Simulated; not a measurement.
# CdNi3N, a composed functional: a self-consistent calculation at fixed positions

Program: an electronic-structure code (development build), plane waves with its own PAW datasets. The cell is strained, with displaced atoms. It was generated, and needn't be a real material.

## Input

Lengths are in Å, energies in eV and positions fractional. Keys for the starting density, mixing and convergence are left out.

```yaml
crystal:
  lattice:
    - [3.831487, 0.079865, 0.044494]
    - [0.079865, 3.852476, -0.013216]
    - [0.044494, -0.013216, 3.860691]
  atoms:
    - { symbol: Cd, position: [0.972899, 6.9e-05, 0.015533] }
    - { symbol: Ni, position: [0.007628, 0.507772, 0.511428], spin: 2.0 }
    - { symbol: Ni, position: [0.500982, 0.972453, 0.461125], spin: 2.0 }
    - { symbol: Ni, position: [0.503539, 0.518409, 0.975035], spin: 2.0 }
    - { symbol: "N", position: [0.479858, 0.479593, 0.543419] }
kpoints:
  mp_grid: { grid: [5, 5, 5], shift: [0, 0, 0] }
magnetization:
  spin_polarized: true
scf:
  occupations: { method: fermi_dirac }
hamiltonian:
  pseudopotentials: { kind: paw }
  xc: { exchange: pbe, correlation: pbe, exx: { coeff: 0.412 } }
basis:
  ecutwfc: 420
```

## Result

- Free energy: -26154.4544 eV per cell, -5230.8909 eV per atom (its zero depends on the PAW datasets)
- Energy extrapolated to zero smearing: -26154.4532 eV per cell
- Valence electrons: 79
- k-points at the start of the run: 63
- Spin: collinear
- Total spin moment of the cell: about 1.3 μB

Electrons near each atom are the smooth valence density's integral over a sphere (radii in Å: Cd 1.40, Ni 1.38, N 1.02). The spheres may overlap, only waves up to 11 Å⁻¹ are summed, and the values aren't ionic charges. The spin moments are the program's own, from other spheres that don't overlap.

| Atom | Electrons | Spin moment, μB |
|---|---|---|
| Cd 1 | 18.98 | -0.03 |
| Ni 2 | 18.22 | 0.58 |
| Ni 3 | 18.12 | 0.65 |
| Ni 4 | 18.46 | 0.46 |
| N 5 | 5.27 | -0.31 |

Long-wave Fourier components of the smooth valence density, as its integral over the cell times exp(-iG·r), in electrons:

| h k l | d, Å | Re | Im |
|---|---|---|---|
| 0 0 1 | 3.860 | -3.15 | -0.66 |
| 0 1 0 | 3.850 | -3.59 | 4.58 |
| 1 0 0 | 3.828 | -3.72 | 1.83 |
| 1 1 0 | 2.773 | 2.53 | 0.27 |
| 1 0 1 | 2.750 | 2.43 | 3.35 |
| 0 1 -1 | 2.736 | 2.83 | 7.27 |
| 0 1 1 | 2.716 | 3.52 | -9.09 |
| 1 0 -1 | 2.687 | 1.64 | 3.33 |
| 1 -1 0 | 2.660 | 2.41 | 5.57 |
| 1 1 1 | 2.264 | 41.7 | 3.73 |
| 1 1 -1 | 2.240 | 41.9 | -3.07 |
| 1 -1 1 | 2.212 | 41.8 | 4.21 |
| 1 -1 -1 | 2.168 | 40.2 | -2.50 |
| 0 0 2 | 1.930 | 39.2 | 3.82 |

This state isn't known to be the ground state.
